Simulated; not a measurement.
# La2O2Se, a composed functional: a self-consistent calculation at fixed positions

Program: an electronic-structure code (development build), plane waves with its own PAW datasets. The cell is a known structure type with other elements put in, at an estimated volume. It was generated, and needn't be a real material.

## Input

Lengths are in Å, energies in eV and positions fractional. Keys for the starting density, mixing and convergence are left out.

```yaml
crystal:
  lattice:
    - [0.0, 4.003878, 0.0]
    - [4.003878, 0.0, 0.0]
    - [2.001939, 2.001939, -6.366488]
  atoms:
    - { symbol: La, position: [0.346, 0.346, 0.308] }
    - { symbol: La, position: [0.654, 0.654, 0.692] }
    - { symbol: O, position: [0.75, 0.25, 0.5] }
    - { symbol: O, position: [0.25, 0.75, 0.5] }
    - { symbol: Se, position: [0.0, 0.0, 0.0] }
kpoints:
  mp_grid: { grid: [3, 3, 2], shift: [0, 0, 0] }
magnetization:
  spin_polarized: false
scf:
  occupations: { method: fermi_dirac }
hamiltonian:
  pseudopotentials: { kind: paw }
  xc: { preset: r2scan0, exx: 0.154 }
basis:
  ecutwfc: 500
```

## Result

The hybrid ran on the mesh above. Its free energy and density were then corrected to a 5×5×3 mesh, by adding the change that an r2SCAN run showed between the two meshes.

- Free energy: -19155.4563 eV per cell, -3831.0913 eV per atom (its zero depends on the PAW datasets)
- Valence electrons: 50
- k-points at the start of the run: 8
- Spin: not polarised

Electrons near each atom are the smooth valence density's integral over a sphere (radii in Å: La 1.40, O 0.95, Se 1.40). The spheres may overlap, only waves up to 11 Å⁻¹ are summed, and the values aren't ionic charges.

| Atom | Electrons |
|---|---|
| La 1 | 8.23 |
| La 2 | 8.23 |
| O 3 | 5.80 |
| O 4 | 5.80 |
| Se 5 | 15.06 |

Long-wave Fourier components of the smooth valence density, as the integral over the cell of the density times exp(-iG·r), in electrons:

| h k l | d, Å | Re | Im |
|---|---|---|---|
| 0 0 1 | 6.367 | -2.86 | 0.00 |
| 0 1 0 | 3.820 | 6.27 | 0.00 |
| 0 1 1 | 3.820 | 6.27 | 0.00 |
| 1 0 0 | 3.820 | 6.27 | 0.00 |
| 1 0 1 | 3.820 | 6.27 | 0.00 |
| 0 0 2 | 3.183 | 14.3 | 0.00 |
| 0 1 2 | 2.913 | 18.2 | 0.00 |
| 0 1 -1 | 2.913 | 18.2 | 0.00 |
| 1 0 2 | 2.913 | 18.2 | 0.00 |
| 1 0 -1 | 2.913 | 18.2 | 0.00 |
| 1 1 1 | 2.831 | 8.84 | 0.00 |
| 1 -1 0 | 2.831 | 8.84 | 0.00 |
| 1 1 0 | 2.587 | 15.8 | 0.00 |
| 1 1 2 | 2.587 | 15.8 | 0.00 |

This state isn't known to be the ground state.
